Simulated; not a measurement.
# La2O2I2, a composed functional: a self-consistent calculation at fixed positions

Program: an electronic-structure code (development build), plane waves with its own PAW datasets. The cell is strained, with displaced atoms. It was generated, and needn't be a real material.

## Input

Lengths are in Å, energies in eV and positions fractional. Keys for the starting density, mixing and convergence are left out.

```yaml
crystal:
  lattice:
    - [4.3371, -0.125404, 0.034237]
    - [-0.125404, 4.062035, 0.053474]
    - [0.075397, 0.117761, 9.56007]
  atoms:
    - { symbol: La, position: [0.031403, 0.495903, 0.131669] }
    - { symbol: La, position: [0.496653, 0.993793, 0.863027] }
    - { symbol: O, position: [0.005123, 0.003558, 0.003662] }
    - { symbol: O, position: [0.52047, 0.485779, 0.001748] }
    - { symbol: I, position: [0.991331, 0.505552, 0.65883] }
    - { symbol: I, position: [0.50005, 0.995011, 0.344193] }
kpoints:
  mp_grid: { grid: [4, 5, 2], shift: [0.0, 0.5, 0.5] }
magnetization:
  spin_polarized: false
scf:
  occupations: { method: fermi_dirac }
  lower_state_search: "off"
hamiltonian:
  pseudopotentials: { kind: paw }
  xc: { exchange: { slater: 0.63, pbe: 0.37 }, correlation: pbesol }
basis:
  ecutwfc: 420
```

## Result

- Free energy: -28116.0181 eV per cell, -4686.0030 eV per atom (its zero depends on the PAW datasets)
- Energy extrapolated to zero smearing: -28116.0181 eV per cell
- Valence electrons: 68
- k-points at the start of the run: 20
- Spin: not polarised

Electrons near each atom are the smooth valence density's integral over a sphere (radii in Å: La 1.40, O 0.95, I 1.40). The spheres may overlap, only waves up to 11 Å⁻¹ are summed, and the values aren't ionic charges.

| Atom | Electrons |
|---|---|
| La 1 | 8.17 |
| La 2 | 8.13 |
| O 3 | 5.60 |
| O 4 | 5.60 |
| I 5 | 15.07 |
| I 6 | 15.07 |

Long-wave Fourier components of the smooth valence density, as the integral over the cell of the density times exp(-iG·r), in electrons:

| h k l | d, Å | Re | Im |
|---|---|---|---|
| 0 0 1 | 9.557 | 7.03 | 0.15 |
| 0 0 2 | 4.778 | -1.30 | -0.21 |
| 1 0 0 | 4.331 | -0.10 | -0.16 |
| 0 1 0 | 4.056 | 0.02 | 0.31 |
| 1 0 1 | 3.970 | -0.99 | 11.3 |
| 1 0 -1 | 3.920 | 1.64 | -12.7 |
| 0 1 1 | 3.769 | -0.64 | -12.9 |
| 0 1 -1 | 3.699 | -0.01 | 10.9 |
| 1 0 2 | 3.236 | -0.29 | -28.5 |
| 0 0 3 | 3.186 | 23.0 | -1.46 |
| 1 0 -2 | 3.182 | 0.21 | 28.6 |
| 0 1 2 | 3.133 | -0.16 | 26.9 |
| 1 -1 0 | 3.053 | -19.5 | -0.64 |
| 0 1 -2 | 3.053 | 0.35 | -27.7 |

This state isn't known to be the ground state.
